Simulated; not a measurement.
# YRhSb, r2SCAN: a self-consistent calculation at fixed positions

Program: an electronic-structure code (development build), plane waves with its own PAW datasets. The cell is a crystal's, with a point defect. It was generated, and needn't be a real material.

## Input

Lengths are in Å, energies in eV and positions fractional. Keys for the starting density, mixing and convergence are left out.

```yaml
crystal:
  lattice:
    - [-0.024798, 3.187882, 3.209085]
    - [3.197383, -0.044055, 3.228342]
    - [3.161864, 3.171621, -0.008537]
  atoms:
    - { symbol: "Y", position: [0.444846, 0.508242, 0.554418] }
    - { symbol: Rh, position: [0.998218, 0.027403, 0.020085] }
    - { symbol: Sb, position: [0.253176, 0.290763, 0.239303] }
kpoints:
  mp_grid: { grid: [5, 5, 5], shift: [0.5, 0.5, 0.0] }
magnetization:
  spin_polarized: false
scf:
  occupations: { method: fermi_dirac, width: 0.0845 }
  lower_state_search: "off"
hamiltonian:
  pseudopotentials: { kind: paw }
  xc: r2scan
basis:
  ecutwfc: 500
```

## Result

- Free energy: -16774.9914 eV per cell, -5591.6638 eV per atom (its zero depends on the PAW datasets)
- Energy extrapolated to zero smearing: -16774.9653 eV per cell
- Valence electrons: 43
- k-points at the start of the run: 63
- Spin: not polarised

Electrons near each atom are the smooth valence density's integral over a sphere (radii in Å: Y 1.40, Rh 1.40, Sb 1.40). The spheres may overlap, only waves up to 11 Å⁻¹ are summed, and the values aren't ionic charges.

| Atom | Electrons |
|---|---|
| Y 1 | 9.13 |
| Rh 2 | 16.26 |
| Sb 3 | 13.57 |

Long-wave Fourier components of the smooth valence density, as its integral over the cell times exp(-iG·r), in electrons:

| h k l | d, Å | Re | Im |
|---|---|---|---|
| 0 1 0 | 3.740 | 3.20 | -11.9 |
| 1 0 0 | 3.710 | 6.19 | -12.5 |
| 0 0 1 | 3.684 | 7.02 | -9.69 |
| 1 1 1 | 3.671 | 7.65 | 6.82 |
| 1 1 0 | 3.223 | 7.55 | 2.42 |
| 1 0 1 | 3.201 | 7.48 | -1.73 |
| 0 1 1 | 3.192 | 6.76 | -3.72 |
| 1 -1 0 | 2.282 | 17.9 | 4.48 |
| 0 1 -1 | 2.281 | 17.9 | -1.52 |
| 1 2 1 | 2.271 | 16.8 | -6.95 |
| 1 0 -1 | 2.264 | 17.3 | 2.74 |
| 2 1 1 | 2.261 | 17.6 | -2.67 |
| 1 1 2 | 2.239 | 16.9 | -5.38 |
| 1 2 0 | 1.950 | 6.28 | 2.12 |

This state isn't known to be the ground state.
